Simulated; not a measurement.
# Pb2Pt4O8Pd, r2SCAN: a self-consistent calculation at fixed positions

Program: an electronic-structure code (development build), plane waves with its own PAW datasets. The cell is a crystal's, with a point defect. It was generated, and needn't be a real material.

## Input

Lengths are in Å, energies in eV and positions fractional. Keys for the starting density, mixing and convergence are left out.

```yaml
crystal:
  lattice:
    - [6.27446, -0.008631, -0.009101]
    - [-2.917827, 6.26678, -0.026065]
    - [-1.840399, -1.698939, 5.140539]
  atoms:
    - { symbol: Pb, position: [0.793042, 0.888446, 0.151136] }
    - { symbol: Pb, position: [0.247097, 0.133275, 0.878358] }
    - { symbol: Pt, position: [0.989656, 0.48636, 0.477039] }
    - { symbol: Pt, position: [0.507818, 0.996013, 0.524079] }
    - { symbol: Pt, position: [0.017309, 0.510589, 0.987733] }
    - { symbol: Pt, position: [0.488172, 0.493916, 0.506372] }
    - { symbol: O, position: [0.616763, 0.267722, 0.375943] }
    - { symbol: O, position: [0.393202, 0.713368, 0.640274] }
    - { symbol: O, position: [0.355517, 0.521899, 0.11872] }
    - { symbol: O, position: [0.658499, 0.485954, 0.867216] }
    - { symbol: O, position: [0.178977, 0.845614, 0.157855] }
    - { symbol: O, position: [0.843361, 0.169836, 0.821905] }
    - { symbol: O, position: [0.101601, 0.255656, 0.483487] }
    - { symbol: O, position: [0.876821, 0.725463, 0.54355] }
    - { symbol: Pd, position: [0.822808, 0.896266, 0.731709] }
kpoints:
  mp_grid: { grid: [4, 3, 4], shift: [0.0, 0.0, 0.5] }
magnetization:
  spin_polarized: false
scf:
  occupations: { method: fermi_dirac }
  lower_state_search: "off"
hamiltonian:
  pseudopotentials: { kind: paw }
  xc: r2scan
basis:
  ecutwfc: 500
```

## Result

- Free energy: -85505.1826 eV per cell, -5700.3455 eV per atom (its zero depends on the PAW datasets)
- Energy extrapolated to zero smearing: -85505.0861 eV per cell
- Valence electrons: 166
- k-points at the start of the run: 24
- Spin: not polarised

Electrons near each atom are the smooth valence density's integral over a sphere (radii in Å: Pb 1.40, Pt 1.40, O 0.95, Pd 1.40). The spheres may overlap, only waves up to 11 Å⁻¹ are summed, and the values aren't ionic charges.

| Atom | Electrons |
|---|---|
| Pb 1 | 11.94 |
| Pb 2 | 12.12 |
| Pt 3 | 17.14 |
| Pt 4 | 17.29 |
| Pt 5 | 17.19 |
| Pt 6 | 17.16 |
| O 7 | 5.64 |
| O 8 | 5.71 |
| O 9 | 5.62 |
| O 10 | 5.64 |
| O 11 | 5.62 |
| O 12 | 5.87 |
| O 13 | 5.62 |
| O 14 | 5.88 |
| Pd 15 | 19.21 |

Long-wave Fourier components of the smooth valence density, as its integral over the cell times exp(-iG·r), in electrons:

| h k l | d, Å | Re | Im |
|---|---|---|---|
| 0 1 0 | 5.936 | -10.0 | 7.81 |
| 1 -1 0 | 5.465 | 2.01 | 9.05 |
| 1 0 0 | 5.148 | 8.83 | 13.0 |
| 0 0 1 | 5.130 | -21.7 | 17.6 |
| 1 0 -1 | 4.788 | 33.4 | -8.61 |
| 0 1 -1 | 4.691 | 4.97 | -10.3 |
| 1 -1 -1 | 4.072 | 10.9 | -15.2 |
| 1 -1 1 | 3.478 | 2.30 | 7.18 |
| 1 1 -1 | 3.457 | -0.49 | 5.62 |
| 1 -2 0 | 3.410 | 16.6 | -3.22 |
| 0 1 1 | 3.384 | 4.19 | 10.6 |
| 1 1 0 | 3.182 | -18.2 | 13.4 |
| 1 0 1 | 3.045 | 10.8 | -3.70 |
| 2 -1 -1 | 3.032 | -15.2 | 1.59 |

This state isn't known to be the ground state.
